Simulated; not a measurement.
# MgTm, ωPBEh: a self-consistent calculation at fixed positions

Program: an electronic-structure code (development build), plane waves with its own PAW datasets. The cell is a known structure type with other elements put in, at an estimated volume. It was generated, and needn't be a real material.

## Input

Lengths are in Å, energies in eV and positions fractional. Keys for the starting density, mixing and convergence are left out.

```yaml
crystal:
  lattice:
    - [3.71062, 0.0, 0.0]
    - [0.0, 3.71062, 0.0]
    - [0.0, 0.0, 3.71062]
  atoms:
    - { symbol: Mg, position: [0.0, 0.0, 0.0], spin: 0.0 }
    - { symbol: Tm, position: [0.5, 0.5, 0.5], spin: 2.0 }
kpoints:
  mp_grid: { grid: [3, 3, 3], shift: [0, 0, 0] }
magnetization:
  spin_polarized: true
scf:
  occupations: { method: fermi_dirac }
hamiltonian:
  pseudopotentials: { kind: paw }
  xc: wpbeh
basis:
  ecutwfc: 420
```

## Result

The hybrid ran on the mesh above. Its free energy and density were then corrected to a 5×5×5 mesh, by adding the change that a PBE run showed between the two meshes.

- Free energy: -14827.0559 eV per cell, -7413.5279 eV per atom (its zero depends on the PAW datasets)
- Valence electrons: 33
- Spin: collinear
- Total spin moment of the cell: about 2.3 μB

Electrons near each atom are the smooth valence density's integral over a sphere (radii in Å: Mg 1.40, Tm 1.40). The spheres may overlap, only waves up to 11 Å⁻¹ are summed, and the values aren't ionic charges. The spin moments are the program's own, from other spheres that don't overlap.

| Atom | Electrons | Spin moment, μB |
|---|---|---|
| Mg 1 | 9.08 | 0.09 |
| Tm 2 | 20.67 | 2.09 |

Long-wave Fourier components of the smooth valence density, as its integral over the cell times exp(-iG·r), in electrons:

| h k l | d, Å | Re | Im |
|---|---|---|---|
| 0 0 1 | 3.711 | -9.49 | 0.00 |
| 0 1 0 | 3.711 | -9.49 | 0.00 |
| 1 0 0 | 3.711 | -9.49 | 0.00 |
| 0 1 1 | 2.624 | 20.9 | 0.00 |
| 0 1 -1 | 2.624 | 20.9 | 0.00 |
| 1 0 1 | 2.624 | 20.9 | 0.00 |
| 1 0 -1 | 2.624 | 20.9 | 0.00 |
| 1 1 0 | 2.624 | 20.9 | 0.00 |
| 1 -1 0 | 2.624 | 20.9 | 0.00 |
| 1 1 1 | 2.142 | -6.34 | 0.00 |
| 1 1 -1 | 2.142 | -6.35 | 0.00 |
| 1 -1 1 | 2.142 | -6.34 | 0.00 |
| 1 -1 -1 | 2.142 | -6.35 | 0.00 |
| 0 0 2 | 1.855 | 16.1 | 0.00 |

This state isn't known to be the ground state. A hybrid can settle in a wrong state on a partly filled d or f shell, so these values are doubtful.
